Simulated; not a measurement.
# Pb4O2F2Cl2, r2SCAN: a self-consistent calculation at fixed positions

Program: an electronic-structure code (development build), plane waves with its own PAW datasets. The cell is strained, with displaced atoms. It was generated, and needn't be a real material.

## Input

Lengths are in Å, energies in eV and positions fractional. Keys for the starting density, mixing and convergence are left out.

```yaml
crystal:
  lattice:
    - [-5.657449, 0.00676, -0.031855]
    - [0.00676, -5.686082, -0.00356]
    - [0.031538, 2.846943, 6.170714]
  atoms:
    - { symbol: Pb, position: [0.79234, 0.891475, 0.281149] }
    - { symbol: Pb, position: [0.202269, 0.42214, 0.284908] }
    - { symbol: Pb, position: [0.787247, 0.600184, 0.728999] }
    - { symbol: Pb, position: [0.237349, 0.113727, 0.695026] }
    - { symbol: O, position: [0.997214, 0.236705, 0.500844] }
    - { symbol: O, position: [0.006683, 0.730725, 0.493142] }
    - { symbol: F, position: [0.512535, 0.257294, 0.510192] }
    - { symbol: F, position: [0.497128, 0.744882, 0.497538] }
    - { symbol: Cl, position: [0.745526, 0.224401, 0.006501] }
    - { symbol: Cl, position: [0.214847, 0.769139, 0.007291] }
kpoints:
  mp_grid: { grid: [3, 4, 3], shift: [0.0, 0.0, 0.5] }
magnetization:
  spin_polarized: false
scf:
  occupations: { method: fermi_dirac }
  lower_state_search: "off"
hamiltonian:
  pseudopotentials: { kind: paw }
  xc: r2scan
basis:
  ecutwfc: 500
```

## Result

- Free energy: -52613.2462 eV per cell, -5261.3246 eV per atom (its zero depends on the PAW datasets)
- Energy extrapolated to zero smearing: -52613.2462 eV per cell
- Valence electrons: 96
- k-points at the start of the run: 19
- Spin: not polarised

Electrons near each atom are the smooth valence density's integral over a sphere (radii in Å: Pb 1.40, O 0.95, F 0.96, Cl 1.28). The spheres may overlap, only waves up to 11 Å⁻¹ are summed, and the values aren't ionic charges.

| Atom | Electrons |
|---|---|
| Pb 1 | 11.90 |
| Pb 2 | 11.98 |
| Pb 3 | 11.83 |
| Pb 4 | 11.90 |
| O 5 | 5.71 |
| O 6 | 5.73 |
| F 7 | 6.72 |
| F 8 | 6.71 |
| Cl 9 | 6.21 |
| Cl 10 | 6.22 |

Long-wave Fourier components of the smooth valence density, as its integral over the cell times exp(-iG·r), in electrons:

| h k l | d, Å | Re | Im |
|---|---|---|---|
| 0 0 1 | 6.169 | -22.8 | -0.73 |
| 1 0 0 | 5.657 | 8.91 | 0.25 |
| 0 1 -1 | 5.167 | -1.75 | 1.25 |
| 0 1 0 | 5.162 | -0.84 | 0.97 |
| 1 0 -1 | 4.193 | 1.31 | 4.95 |
| 1 0 1 | 4.146 | 0.98 | -0.77 |
| 1 -1 0 | 3.826 | 9.80 | -1.42 |
| 1 1 -1 | 3.820 | -14.4 | 3.96 |
| 1 -1 1 | 3.810 | 15.8 | 0.28 |
| 1 1 0 | 3.800 | -12.3 | 2.79 |
| 0 1 -2 | 3.334 | 6.60 | 1.26 |
| 0 1 1 | 3.330 | 3.16 | 1.13 |
| 0 0 2 | 3.084 | 0.24 | -1.57 |
| 1 -1 -1 | 2.883 | -31.7 | -1.27 |

This state isn't known to be the ground state.
